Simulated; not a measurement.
# Hf8, r2SCAN: a self-consistent calculation at fixed positions

Program: an electronic-structure code (development build), plane waves with its own PAW datasets. The cell is strained, with displaced atoms. It was generated, and needn't be a real material.

## Input

Lengths are in Å, energies in eV and positions fractional. Keys for the starting density, mixing and convergence are left out.

```yaml
crystal:
  lattice:
    - [3.185389, 5.45155, 0.032447]
    - [-3.179581, 5.448197, -0.004546]
    - [0.029265, 0.012743, 5.004837]
  atoms:
    - { symbol: Hf, position: [0.153169, 0.182152, 0.230923] }
    - { symbol: Hf, position: [0.162478, 0.666872, 0.211079] }
    - { symbol: Hf, position: [0.679028, 0.141732, 0.257945] }
    - { symbol: Hf, position: [0.688755, 0.628207, 0.283877] }
    - { symbol: Hf, position: [0.304774, 0.343705, 0.738988] }
    - { symbol: Hf, position: [0.342579, 0.841414, 0.727546] }
    - { symbol: Hf, position: [0.816478, 0.365297, 0.757044] }
    - { symbol: Hf, position: [0.847567, 0.838657, 0.724829] }
kpoints:
  mp_grid: { grid: [4, 4, 4], shift: [0.0, 0.0, 0.5] }
magnetization:
  spin_polarized: false
scf:
  occupations: { method: fermi_dirac }
  lower_state_search: "off"
hamiltonian:
  pseudopotentials: { kind: paw }
  xc: r2scan
basis:
  ecutwfc: 500
```

## Result

- Free energy: -125863.6243 eV per cell, -15732.9530 eV per atom (its zero depends on the PAW datasets)
- Energy extrapolated to zero smearing: -125863.5076 eV per cell
- Valence electrons: 208
- k-points at the start of the run: 32
- Spin: not polarised

Electrons near each atom are the smooth valence density's integral over a sphere (radii in Å: Hf 1.40). The spheres may overlap, only waves up to 11 Å⁻¹ are summed, and the values aren't ionic charges.

| Atom | Electrons |
|---|---|
| Hf 1 | 24.07 |
| Hf 2 | 24.05 |
| Hf 3 | 24.00 |
| Hf 4 | 24.14 |
| Hf 5 | 24.06 |
| Hf 6 | 24.02 |
| Hf 7 | 24.11 |
| Hf 8 | 24.08 |

Long-wave Fourier components of the smooth valence density, as its integral over the cell times exp(-iG·r), in electrons:

| h k l | d, Å | Re | Im |
|---|---|---|---|
| 1 0 0 | 5.499 | 8.68 | 2.54 |
| 0 1 0 | 5.494 | -6.72 | 0.17 |
| 1 1 0 | 5.450 | -4.05 | -2.12 |
| 0 0 1 | 5.005 | -4.95 | 0.77 |
| 1 0 1 | 3.725 | 10.5 | -12.6 |
| 0 1 -1 | 3.713 | 2.34 | -4.09 |
| 1 1 1 | 3.696 | 5.79 | -0.12 |
| 0 1 1 | 3.686 | -6.53 | -5.39 |
| 1 0 -1 | 3.678 | 2.23 | -5.28 |
| 1 1 -1 | 3.677 | 1.43 | 5.87 |
| 1 -1 0 | 3.182 | -0.76 | -1.69 |
| 2 1 0 | 3.157 | -0.01 | 11.1 |
| 1 2 0 | 3.154 | -0.79 | 17.9 |
| 2 0 0 | 2.749 | -70.7 | -1.07 |

This state isn't known to be the ground state.
